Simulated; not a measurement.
# W2Cd2O8Bi, a composed functional: a self-consistent calculation at fixed positions

Program: an electronic-structure code (development build), plane waves with its own PAW datasets. The cell is a crystal's, with a point defect. It was generated, and needn't be a real material.

## Input

Lengths are in Å, energies in eV and positions fractional. Keys for the starting density, mixing and convergence are left out.

```yaml
crystal:
  lattice:
    - [5.361545, 0.265362, -0.068855]
    - [0.309196, 6.121899, -0.167505]
    - [-0.212746, -0.152019, 5.299011]
  atoms:
    - { symbol: W, position: [0.011529, 0.180835, 0.2201] }
    - { symbol: W, position: [0.004619, 0.81698, 0.764596] }
    - { symbol: Cd, position: [0.494111, 0.316179, 0.734946] }
    - { symbol: Cd, position: [0.499296, 0.667289, 0.255666] }
    - { symbol: O, position: [0.202205, 0.366242, 0.402707] }
    - { symbol: O, position: [0.760956, 0.3843, 0.108243] }
    - { symbol: O, position: [0.739372, 0.622599, 0.621241] }
    - { symbol: O, position: [0.271889, 0.620925, 0.868082] }
    - { symbol: O, position: [0.232407, 0.110742, 0.986832] }
    - { symbol: O, position: [0.772481, 0.0823, 0.573553] }
    - { symbol: O, position: [0.774025, 0.920714, 0.054815] }
    - { symbol: O, position: [0.170767, 0.884125, 0.476174] }
    - { symbol: Bi, position: [0.47459, 0.147786, 0.289249] }
kpoints:
  mp_grid: { grid: [4, 3, 4], shift: [0.5, 0.5, 0.0] }
magnetization:
  spin_polarized: false
scf:
  occupations: { method: fermi_dirac }
  lower_state_search: "off"
hamiltonian:
  pseudopotentials: { kind: paw }
  xc: { exchange: rpbe, correlation: pbe }
basis:
  ecutwfc: 420
```

## Result

- Free energy: -54275.8157 eV per cell, -4175.0627 eV per atom (its zero depends on the PAW datasets)
- Energy extrapolated to zero smearing: -54275.7263 eV per cell
- Valence electrons: 131
- k-points at the start of the run: 24
- Spin: not polarised

Electrons near each atom are the smooth valence density's integral over a sphere (radii in Å: W 1.40, Cd 1.40, O 0.95, Bi 1.40). The spheres may overlap, only waves up to 11 Å⁻¹ are summed, and the values aren't ionic charges.

| Atom | Electrons |
|---|---|
| W 1 | 13.74 |
| W 2 | 12.79 |
| Cd 3 | 18.88 |
| Cd 4 | 18.67 |
| O 5 | 5.89 |
| O 6 | 5.74 |
| O 7 | 5.57 |
| O 8 | 5.72 |
| O 9 | 5.92 |
| O 10 | 5.69 |
| O 11 | 5.66 |
| O 12 | 5.70 |
| Bi 13 | 13.58 |

Long-wave Fourier components of the smooth valence density, as its integral over the cell times exp(-iG·r), in electrons:

| h k l | d, Å | Re | Im |
|---|---|---|---|
| 0 1 0 | 6.093 | 3.22 | -10.7 |
| 1 0 0 | 5.335 | -18.6 | -2.64 |
| 0 0 1 | 5.290 | -2.42 | -9.85 |
| 1 1 0 | 4.222 | 16.5 | 8.12 |
| 0 1 -1 | 4.103 | 4.33 | 5.55 |
| 0 1 1 | 3.894 | -2.31 | -4.88 |
| 1 0 -1 | 3.852 | 5.61 | -6.68 |
| 1 -1 0 | 3.833 | 20.9 | -7.54 |
| 1 0 1 | 3.668 | 2.19 | 7.86 |
| 1 1 -1 | 3.428 | 36.9 | -11.8 |
| 1 1 1 | 3.185 | -33.1 | 2.51 |
| 1 -1 -1 | 3.107 | -28.2 | 1.20 |
| 1 -1 1 | 3.101 | 29.7 | 5.00 |
| 0 2 0 | 3.046 | -21.5 | -9.67 |

This state isn't known to be the ground state.
